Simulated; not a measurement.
# Cd3Au3Mo3, a composed functional: a self-consistent calculation at fixed positions

Program: an electronic-structure code (development build), plane waves with its own PAW datasets. The cell is a known structure type with other elements put in, then strained and with its atoms displaced. It was generated, and needn't be a real material.

## Input

Lengths are in Å, energies in eV and positions fractional. Keys for the starting density, mixing and convergence are left out.

```yaml
crystal:
  lattice:
    - [3.760353, 6.379004, 0.050656]
    - [-3.641614, 6.31045, 0.144097]
    - [-0.04943, 0.059481, 3.907665]
  atoms:
    - { symbol: Cd, position: [0.765432, 0.21583, 0.50393] }
    - { symbol: Cd, position: [0.280344, 0.995099, 0.5602] }
    - { symbol: Cd, position: [0.016827, 0.741863, 0.504259] }
    - { symbol: Au, position: [0.976605, 0.981879, 0.049051] }
    - { symbol: Mo, position: [0.430749, 0.585478, 0.997943] }
    - { symbol: Mo, position: [0.613017, 0.006032, 0.97525] }
    - { symbol: Mo, position: [0.003053, 0.404506, 0.984817] }
    - { symbol: Au, position: [0.682873, 0.622494, 0.441893] }
    - { symbol: Au, position: [0.326759, 0.338547, 0.491485] }
kpoints:
  mp_grid: { grid: [3, 3, 5], shift: [0.5, 0.0, 0.0] }
magnetization:
  spin_polarized: false
scf:
  occupations: { method: cold, width: 0.0168 }
  lower_state_search: "off"
hamiltonian:
  pseudopotentials: { kind: paw }
  xc: { exchange: pbe, correlation: lyp }
basis:
  ecutwfc: 420
```

## Result

- Free energy: -79011.6363 eV per cell, -8779.0707 eV per atom (its zero depends on the PAW datasets)
- Energy extrapolated to zero smearing: -79011.6363 eV per cell
- Valence electrons: 159
- k-points at the start of the run: 23
- Spin: not polarised

Electrons near each atom are the smooth valence density's integral over a sphere (radii in Å: Cd 1.40, Au 1.40, Mo 1.40). The spheres may overlap, only waves up to 11 Å⁻¹ are summed, and the values aren't ionic charges.

| Atom | Electrons |
|---|---|
| Cd 1 | 19.04 |
| Cd 2 | 18.80 |
| Cd 3 | 19.06 |
| Au 4 | 18.23 |
| Mo 5 | 12.22 |
| Mo 6 | 12.27 |
| Mo 7 | 12.21 |
| Au 8 | 17.94 |
| Au 9 | 17.93 |

Long-wave Fourier components of the smooth valence density, as its integral over the cell times exp(-iG·r), in electrons:

| h k l | d, Å | Re | Im |
|---|---|---|---|
| 1 0 0 | 6.445 | 10.2 | 3.82 |
| 1 1 0 | 6.342 | 11.1 | 5.72 |
| 0 1 0 | 6.338 | 8.42 | -0.83 |
| 0 0 1 | 3.905 | -30.8 | -0.99 |
| 2 1 0 | 3.701 | 12.2 | 25.4 |
| 1 -1 0 | 3.700 | 10.3 | -10.0 |
| 1 2 0 | 3.641 | 16.0 | 1.82 |
| 0 1 1 | 3.382 | 9.21 | 8.22 |
| 1 1 1 | 3.372 | 6.33 | -3.16 |
| 1 0 -1 | 3.350 | -4.20 | 6.85 |
| 1 0 1 | 3.330 | 12.2 | 1.73 |
| 1 1 -1 | 3.280 | 2.82 | 4.53 |
| 0 1 -1 | 3.271 | 2.45 | -3.24 |
| 2 0 0 | 3.223 | -1.88 | 7.39 |

This state isn't known to be the ground state.
